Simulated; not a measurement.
# Fe2S2Ni3, r2SCAN: a self-consistent calculation at fixed positions

Program: an electronic-structure code (development build), plane waves with its own PAW datasets. The cell is a known structure type with other elements put in, at an estimated volume. It was generated, and needn't be a real material.

## Input

Lengths are in Å, energies in eV and positions fractional. Keys for the starting density, mixing and convergence are left out.

```yaml
crystal:
  lattice:
    - [5.02471152, 0.0, 0.0]
    - [2.46053691, 4.38103918, 0.0]
    - [2.46053691, 1.44012281, 4.13757603]
  atoms:
    - { symbol: Fe, position: [0.5, 0.5, 0.5] }
    - { symbol: S, position: [0.215, 0.215, 0.215] }
    - { symbol: S, position: [0.785, 0.785, 0.785] }
    - { symbol: Fe, position: [0.0, 0.0, 0.0] }
    - { symbol: Ni, position: [0.0, 0.5, 0.5] }
    - { symbol: Ni, position: [0.5, 0.0, 0.5] }
    - { symbol: Ni, position: [0.5, 0.5, 0.0] }
kpoints:
  mp_grid: { grid: [4, 4, 4], shift: [0.0, 0.0, 0.0] }
magnetization:
  spin_polarized: true
scf:
  occupations: { method: fermi_dirac }
hamiltonian:
  pseudopotentials: { kind: paw }
  xc: r2scan
basis:
  ecutwfc: 500
```

## Result

- Free energy: -28319.5297 eV per cell, -4045.6471 eV per atom (its zero depends on the PAW datasets)
- Energy extrapolated to zero smearing: -28319.4417 eV per cell
- Valence electrons: 98
- k-points at the start of the run: 13
- Spin: collinear
- Total spin moment of the cell: about 7.9 μB

Electrons near each atom are the smooth valence density's integral over a sphere (radii in Å: Fe 1.40, S 1.32, Ni 1.38). The spheres may overlap, only waves up to 11 Å⁻¹ are summed, and the values aren't ionic charges. The spin moments are the program's own, from other spheres that don't overlap.

| Atom | Electrons | Spin moment, μB |
|---|---|---|
| Fe 1 | 15.23 | 3.40 |
| S 2 | 5.92 | 0.09 |
| S 3 | 5.92 | 0.09 |
| Fe 4 | 15.29 | 3.37 |
| Ni 5 | 18.56 | 0.35 |
| Ni 6 | 18.56 | 0.35 |
| Ni 7 | 18.56 | 0.35 |

Long-wave Fourier components of the smooth valence density, as its integral over the cell times exp(-iG·r), in electrons:

| h k l | d, Å | Re | Im |
|---|---|---|---|
| 0 0 1 | 4.138 | -13.7 | 0.00 |
| 1 0 0 | 4.138 | -13.7 | 0.00 |
| 0 1 0 | 4.138 | -13.7 | 0.00 |
| 1 1 1 | 4.082 | 41.4 | 0.00 |
| 0 1 1 | 3.571 | 4.04 | 0.00 |
| 1 0 1 | 3.571 | 4.04 | 0.00 |
| 1 1 0 | 3.571 | 4.04 | 0.00 |
| 0 1 -1 | 2.538 | 11.6 | 0.00 |
| 1 0 -1 | 2.538 | 11.6 | 0.00 |
| 1 -1 0 | 2.538 | 11.6 | 0.00 |
| 2 1 1 | 2.512 | 10.1 | 0.00 |
| 1 1 2 | 2.512 | 10.1 | 0.00 |
| 1 2 1 | 2.512 | 10.1 | 0.00 |
| 1 1 -1 | 2.163 | 33.9 | 0.00 |

This state isn't known to be the ground state.
